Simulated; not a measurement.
# Fe4C4O12, PBE +U: a self-consistent calculation at fixed positions

Program: an electronic-structure code (development build), plane waves with its own PAW datasets. The cell matches entry 9015260 of the Crystallography Open Database, at 1.048 times its volume per atom.

## Input

Lengths are in Å, energies in eV and positions fractional. Keys for the starting density, mixing and convergence are left out.

```yaml
crystal:
  lattice:
    - [2.29946891, 1.32759662, 4.5952095]
    - [-2.29946891, 1.32759662, 4.5952095]
    - [0.0, -5.3103865, 9.19041901]
  atoms:
    - { symbol: Fe, position: [0.0, 0.0, 0.0], spin: 4.0 }
    - { symbol: Fe, position: [0.0, 0.0, 0.5], spin: 4.0 }
    - { symbol: Fe, position: [0.5, 0.5, 0.25], spin: -4.0 }
    - { symbol: Fe, position: [0.5, 0.5, 0.75], spin: -4.0 }
    - { symbol: C, position: [0.25, 0.25, 0.125] }
    - { symbol: C, position: [0.25, 0.25, 0.625] }
    - { symbol: C, position: [0.75, 0.75, 0.375] }
    - { symbol: C, position: [0.75, 0.75, 0.875] }
    - { symbol: O, position: [0.5288, 0.9712, 0.125] }
    - { symbol: O, position: [0.5288, 0.9712, 0.625] }
    - { symbol: O, position: [0.25, 0.5288, 0.4856] }
    - { symbol: O, position: [0.25, 0.5288, 0.9856] }
    - { symbol: O, position: [0.9712, 0.25, 0.2644] }
    - { symbol: O, position: [0.9712, 0.25, 0.7644] }
    - { symbol: O, position: [0.4712, 0.0288, 0.375] }
    - { symbol: O, position: [0.4712, 0.0288, 0.875] }
    - { symbol: O, position: [0.75, 0.4712, 0.0144] }
    - { symbol: O, position: [0.75, 0.4712, 0.5144] }
    - { symbol: O, position: [0.0288, 0.75, 0.2356] }
    - { symbol: O, position: [0.0288, 0.75, 0.7356] }
kpoints:
  mp_grid: { grid: [5, 5, 3], shift: [0.0, 0.0, 0.0] }
magnetization:
  spin_polarized: true
scf:
  occupations: { method: fermi_dirac, width: 0.0411 }
hamiltonian:
  pseudopotentials: { kind: paw }
  xc: pbe
  hubbard:
    projectors: atomic
    sites:
      - { species: Fe, l: d, u_eff: 6.59 }
      - { species: O, l: p, u_eff: 5.58 }
basis:
  ecutwfc: 420
```

## Result

- Free energy: -25706.6375 eV per cell, -1285.3319 eV per atom (its zero depends on the PAW datasets)
- Energy extrapolated to zero smearing: -25706.6375 eV per cell
- Valence electrons: 152
- k-points at the start of the run: 38
- Spin: collinear
- Total spin moment of the cell: about 0.0 μB

Electrons near each atom are the smooth valence density's integral over a sphere (radii in Å: Fe 1.40, C 1.06, O 0.95). The spheres may overlap, only waves up to 11 Å⁻¹ are summed, and the values aren't ionic charges. The spin moments are the program's own, from other spheres that don't overlap.

| Atom | Electrons | Spin moment, μB |
|---|---|---|
| Fe 1 | 15.80 | 3.45 |
| Fe 2 | 15.80 | 3.45 |
| Fe 3 | 15.80 | -3.45 |
| Fe 4 | 15.80 | -3.45 |
| C 5 | 5.96 | 0.00 |
| C 6 | 5.96 | 0.00 |
| C 7 | 5.96 | 0.00 |
| C 8 | 5.96 | 0.00 |
| O 9 | 6.10 | 0.00 |
| O 10 | 6.10 | 0.00 |
| O 11 | 6.10 | 0.00 |
| O 12 | 6.10 | 0.00 |
| O 13 | 6.10 | 0.00 |
| O 14 | 6.10 | 0.00 |
| O 15 | 6.10 | 0.00 |
| O 16 | 6.10 | 0.00 |
| O 17 | 6.10 | 0.00 |
| O 18 | 6.10 | 0.00 |
| O 19 | 6.10 | 0.00 |
| O 20 | 6.10 | 0.00 |

Long-wave Fourier components of the smooth valence density, as its integral over the cell times exp(-iG·r), in electrons:

| h k l | d, Å | Re | Im |
|---|---|---|---|
| 0 1 0 | 3.826 | -0.07 | 0.00 |
| 1 0 0 | 3.826 | 0.07 | 0.00 |
| 1 0 2 | 3.449 | 27.1 | 0.00 |
| 0 1 2 | 3.449 | 27.1 | 0.00 |
| 1 1 0 | 3.449 | 26.9 | 0.00 |
| 2 1 2 | 2.606 | 58.6 | 0.00 |
| 1 2 2 | 2.606 | 58.6 | 0.00 |
| 1 1 4 | 2.606 | 58.7 | 0.00 |
| 1 -1 0 | 2.300 | 24.4 | 0.00 |
| 0 1 -2 | 2.300 | 24.2 | 0.00 |
| 1 0 -2 | 2.300 | 24.2 | 0.00 |
| 2 2 4 | 2.298 | -10.9 | 0.00 |
| 2 1 4 | 2.267 | 0.40 | 0.00 |
| 1 2 4 | 2.267 | -0.40 | 0.00 |

This state isn't known to be the ground state.
